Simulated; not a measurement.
# Pt2Rb4Cl12, r2SCAN: a self-consistent calculation at fixed positions

Program: an electronic-structure code (development build), plane waves with its own PAW datasets. The cell is strained, with displaced atoms. It was generated, and needn't be a real material.

## Input

Lengths are in Å, energies in eV and positions fractional. Keys for the starting density, mixing and convergence are left out.

```yaml
crystal:
  lattice:
    - [-4.971446, -0.069328, 4.860699]
    - [5.1204, -0.011959, 5.009653]
    - [0.057369, 9.94049, -0.081287]
  atoms:
    - { symbol: Pt, position: [0.021982, 0.010037, 0.011933] }
    - { symbol: Pt, position: [0.504536, 0.522817, 0.480064] }
    - { symbol: Rb, position: [0.012421, 0.478933, 0.246409] }
    - { symbol: Rb, position: [0.511831, 0.994275, 0.749997] }
    - { symbol: Rb, position: [0.992747, 0.513332, 0.746422] }
    - { symbol: Rb, position: [0.49025, 0.996497, 0.251565] }
    - { symbol: Cl, position: [0.260664, 0.738117, 0.517] }
    - { symbol: Cl, position: [0.767079, 0.226541, 0.007936] }
    - { symbol: Cl, position: [0.000583, 0.004661, 0.233799] }
    - { symbol: Cl, position: [0.481092, 0.497755, 0.72467] }
    - { symbol: Cl, position: [0.235081, 0.76714, 0.0129] }
    - { symbol: Cl, position: [0.73758, 0.268563, 0.498489] }
    - { symbol: Cl, position: [0.00707, 0.994031, 0.779608] }
    - { symbol: Cl, position: [0.505355, 0.507296, 0.27972] }
    - { symbol: Cl, position: [0.240282, 0.234661, 0.996342] }
    - { symbol: Cl, position: [0.717595, 0.72971, 0.510143] }
    - { symbol: Cl, position: [0.258656, 0.247825, 0.488941] }
    - { symbol: Cl, position: [0.758057, 0.755192, 0.010923] }
kpoints:
  mp_grid: { grid: [3, 3, 2], shift: [0.0, 0.0, 0.0] }
magnetization:
  spin_polarized: false
scf:
  occupations: { method: fermi_dirac }
  lower_state_search: "off"
hamiltonian:
  pseudopotentials: { kind: paw }
  xc: r2scan
basis:
  ecutwfc: 500
```

## Result

- Free energy: -51211.7344 eV per cell, -2845.0964 eV per atom (its zero depends on the PAW datasets)
- Energy extrapolated to zero smearing: -51211.7341 eV per cell
- Valence electrons: 156
- k-points at the start of the run: 10
- Spin: not polarised

Electrons near each atom are the smooth valence density's integral over a sphere (radii in Å: Pt 1.40, Rb 1.40, Cl 1.28). The spheres may overlap, only waves up to 11 Å⁻¹ are summed, and the values aren't ionic charges.

| Atom | Electrons |
|---|---|
| Pt 1 | 17.25 |
| Pt 2 | 17.54 |
| Rb 3 | 7.45 |
| Rb 4 | 7.45 |
| Rb 5 | 7.44 |
| Rb 6 | 7.45 |
| Cl 7 | 6.22 |
| Cl 8 | 6.22 |
| Cl 9 | 6.34 |
| Cl 10 | 6.22 |
| Cl 11 | 6.25 |
| Cl 12 | 6.17 |
| Cl 13 | 6.27 |
| Cl 14 | 6.65 |
| Cl 15 | 6.33 |
| Cl 16 | 6.47 |
| Cl 17 | 6.17 |
| Cl 18 | 6.16 |

Long-wave Fourier components of the smooth valence density, as its integral over the cell times exp(-iG·r), in electrons:

| h k l | d, Å | Re | Im |
|---|---|---|---|
| 0 0 1 | 9.939 | -0.34 | -3.95 |
| 0 1 0 | 7.162 | 0.71 | 1.59 |
| 1 0 0 | 6.950 | -0.66 | -2.85 |
| 0 1 -1 | 5.821 | 40.2 | -3.24 |
| 0 1 1 | 5.800 | 35.8 | -2.57 |
| 1 0 -1 | 5.750 | 38.7 | -2.74 |
| 1 0 1 | 5.643 | 37.4 | -1.80 |
| 1 -1 0 | 5.044 | 25.7 | 1.64 |
| 0 0 2 | 4.970 | 25.1 | -0.75 |
| 1 1 0 | 4.933 | 24.7 | -7.75 |
| 1 -1 -1 | 4.519 | -1.16 | 0.45 |
| 1 -1 1 | 4.477 | 1.20 | -5.45 |
| 1 1 -1 | 4.448 | 2.43 | 3.53 |
| 1 1 1 | 4.390 | -3.23 | -1.73 |

This state isn't known to be the ground state.
